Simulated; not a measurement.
# Cl11Tl2BrCs6, PBE: a self-consistent calculation at fixed positions

Program: an electronic-structure code (development build), plane waves with its own PAW datasets. The cell is a crystal's, with a point defect. It was generated, and needn't be a real material.

## Input

Lengths are in Å, energies in eV and positions fractional. Keys for the starting density, mixing and convergence are left out.

```yaml
crystal:
  lattice:
    - [-3.830134, 11.648675, 5.764485]
    - [7.713919, 0.035986, -0.038251]
    - [3.902105, 3.825076, -5.591624]
  atoms:
    - { symbol: Cl, position: [0.998709, 0.293022, 0.994436] }
    - { symbol: Cl, position: [0.498388, 0.293084, 0.492368] }
    - { symbol: Cl, position: [0.146962, 0.0032, 0.143651] }
    - { symbol: Cl, position: [0.642673, 0.004246, 0.640645] }
    - { symbol: Cl, position: [0.000491, 0.707104, 0.010073] }
    - { symbol: Cl, position: [0.498193, 0.706226, 0.507502] }
    - { symbol: Cl, position: [0.355476, 0.998301, 0.353961] }
    - { symbol: Cl, position: [0.854819, 0.999098, 0.858766] }
    - { symbol: Tl, position: [0.000609, 0.005413, 0.992298] }
    - { symbol: Tl, position: [0.500647, 0.994534, 0.498604] }
    - { symbol: Br, position: [0.104634, 0.213222, 0.684828] }
    - { symbol: Cl, position: [0.606528, 0.214019, 0.182081] }
    - { symbol: Cl, position: [0.392149, 0.789338, 0.812827] }
    - { symbol: Cl, position: [0.891885, 0.792283, 0.311031] }
    - { symbol: Cs, position: [0.252313, 0.496976, 0.2507] }
    - { symbol: Cs, position: [0.750027, 0.504066, 0.751517] }
    - { symbol: Cs, position: [0.372864, 0.2526, 0.868671] }
    - { symbol: Cs, position: [0.875207, 0.255002, 0.371718] }
    - { symbol: Cs, position: [0.12704, 0.755598, 0.624559] }
    - { symbol: Cs, position: [0.629377, 0.759747, 0.127914] }
kpoints:
  mp_grid: { grid: [2, 3, 3], shift: [0.5, 0.5, 0.0] }
magnetization:
  spin_polarized: false
scf:
  occupations: { method: fermi_dirac, width: 0.0102 }
  lower_state_search: "off"
hamiltonian:
  pseudopotentials: { kind: paw }
  xc: pbe
basis:
  ecutwfc: 420
```

## Result

- Free energy: -71589.0245 eV per cell, -3579.4512 eV per atom (its zero depends on the PAW datasets)
- Energy extrapolated to zero smearing: -71589.0245 eV per cell
- Valence electrons: 164
- k-points at the start of the run: 9
- Spin: not polarised

Electrons near each atom are the smooth valence density's integral over a sphere (radii in Å: Cl 1.28, Tl 1.40, Br 1.40, Cs 1.40). The spheres may overlap, only waves up to 11 Å⁻¹ are summed, and the values aren't ionic charges.

| Atom | Electrons |
|---|---|
| Cl 1 | 6.42 |
| Cl 2 | 6.38 |
| Cl 3 | 6.39 |
| Cl 4 | 6.44 |
| Cl 5 | 6.42 |
| Cl 6 | 6.46 |
| Cl 7 | 6.41 |
| Cl 8 | 6.44 |
| Tl 9 | 12.20 |
| Tl 10 | 12.15 |
| Br 11 | 6.35 |
| Cl 12 | 6.33 |
| Cl 13 | 6.33 |
| Cl 14 | 6.32 |
| Cs 15 | 6.69 |
| Cs 16 | 6.68 |
| Cs 17 | 6.71 |
| Cs 18 | 6.71 |
| Cs 19 | 6.71 |
| Cs 20 | 6.71 |

Long-wave Fourier components of the smooth valence density, as its integral over the cell times exp(-iG·r), in electrons:

| h k l | d, Å | Re | Im |
|---|---|---|---|
| 1 0 0 | 12.874 | -0.14 | -0.09 |
| 0 0 1 | 6.681 | 0.14 | -0.19 |
| 0 1 1 | 6.619 | 0.03 | -0.77 |
| 1 -1 0 | 6.541 | -0.06 | 0.65 |
| 2 0 0 | 6.437 | 31.7 | 0.73 |
| 1 -1 -1 | 6.388 | 33.0 | -0.41 |
| 0 1 0 | 6.329 | 32.4 | 0.02 |
| 1 0 1 | 6.305 | 34.3 | 0.54 |
| 1 0 -1 | 5.614 | 34.6 | 0.30 |
| 1 1 1 | 5.488 | 20.1 | 1.27 |
| 2 -1 0 | 5.436 | 19.2 | -0.28 |
| 2 -1 -1 | 5.112 | 0.38 | 0.47 |
| 1 1 0 | 5.088 | -0.11 | -0.28 |
| 2 0 1 | 5.002 | -0.69 | 0.38 |

This state isn't known to be the ground state.
